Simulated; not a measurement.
# Sr2WNiN6, PBE: a self-consistent calculation at fixed positions

Program: an electronic-structure code (development build), plane waves with its own PAW datasets. The cell is a known structure type with other elements put in, then strained and with its atoms displaced. It was generated, and needn't be a real material.

## Input

Lengths are in Å, energies in eV and positions fractional. Keys for the starting density, mixing and convergence are left out.

```yaml
crystal:
  lattice:
    - [-0.006822, 3.987084, 3.977605]
    - [3.970206, -0.008261, 3.979045]
    - [3.963049, 3.981366, -0.001104]
  atoms:
    - { symbol: Sr, position: [0.225338, 0.263931, 0.271743] }
    - { symbol: Sr, position: [0.738124, 0.843201, 0.711455] }
    - { symbol: W, position: [0.982334, 0.045327, 0.948764] }
    - { symbol: Ni, position: [0.498385, 0.483257, 0.487331] }
    - { symbol: "N", position: [0.729623, 0.255472, 0.258325] }
    - { symbol: "N", position: [0.218953, 0.783291, 0.278118] }
    - { symbol: "N", position: [0.22968, 0.791478, 0.740582] }
    - { symbol: "N", position: [0.724091, 0.247125, 0.770812] }
    - { symbol: "N", position: [0.25282, 0.279953, 0.670661] }
    - { symbol: "N", position: [0.744279, 0.82193, 0.201519] }
kpoints:
  mp_grid: { grid: [4, 4, 4], shift: [0.5, 0.0, 0.5] }
magnetization:
  spin_polarized: false
scf:
  occupations: { method: fermi_dirac }
  lower_state_search: "off"
hamiltonian:
  pseudopotentials: { kind: paw }
  xc: pbe
basis:
  ecutwfc: 420
```

## Result

- Free energy: -25613.4058 eV per cell, -2561.3406 eV per atom (its zero depends on the PAW datasets)
- Energy extrapolated to zero smearing: -25613.2661 eV per cell
- Valence electrons: 82
- k-points at the start of the run: 32
- Spin: not polarised

Electrons near each atom are the smooth valence density's integral over a sphere (radii in Å: Sr 1.40, W 1.40, Ni 1.38, N 1.02). The spheres may overlap, only waves up to 11 Å⁻¹ are summed, and the values aren't ionic charges.

| Atom | Electrons |
|---|---|
| Sr 1 | 8.18 |
| Sr 2 | 8.21 |
| W 3 | 13.93 |
| Ni 4 | 18.42 |
| N 5 | 4.80 |
| N 6 | 4.58 |
| N 7 | 4.85 |
| N 8 | 5.05 |
| N 9 | 4.87 |
| N 10 | 4.82 |

Long-wave Fourier components of the smooth valence density, as its integral over the cell times exp(-iG·r), in electrons:

| h k l | d, Å | Re | Im |
|---|---|---|---|
| 0 1 0 | 4.601 | 0.51 | -6.23 |
| 1 0 0 | 4.599 | -5.01 | 1.06 |
| 0 0 1 | 4.590 | -9.91 | 1.62 |
| 1 1 1 | 4.588 | -5.37 | -1.03 |
| 1 0 1 | 3.988 | 18.7 | 7.34 |
| 1 1 0 | 3.979 | 20.9 | 5.73 |
| 0 1 1 | 3.970 | 19.8 | 6.43 |
| 1 -1 0 | 2.819 | 20.5 | 3.62 |
| 0 1 -1 | 2.818 | 20.7 | -3.55 |
| 2 1 1 | 2.816 | 21.5 | 3.34 |
| 1 2 1 | 2.811 | 20.1 | 0.48 |
| 1 0 -1 | 2.810 | 21.6 | 1.93 |
| 1 1 2 | 2.809 | 19.7 | 10.1 |
| 1 -1 1 | 2.406 | -9.58 | 2.85 |

This state isn't known to be the ground state.
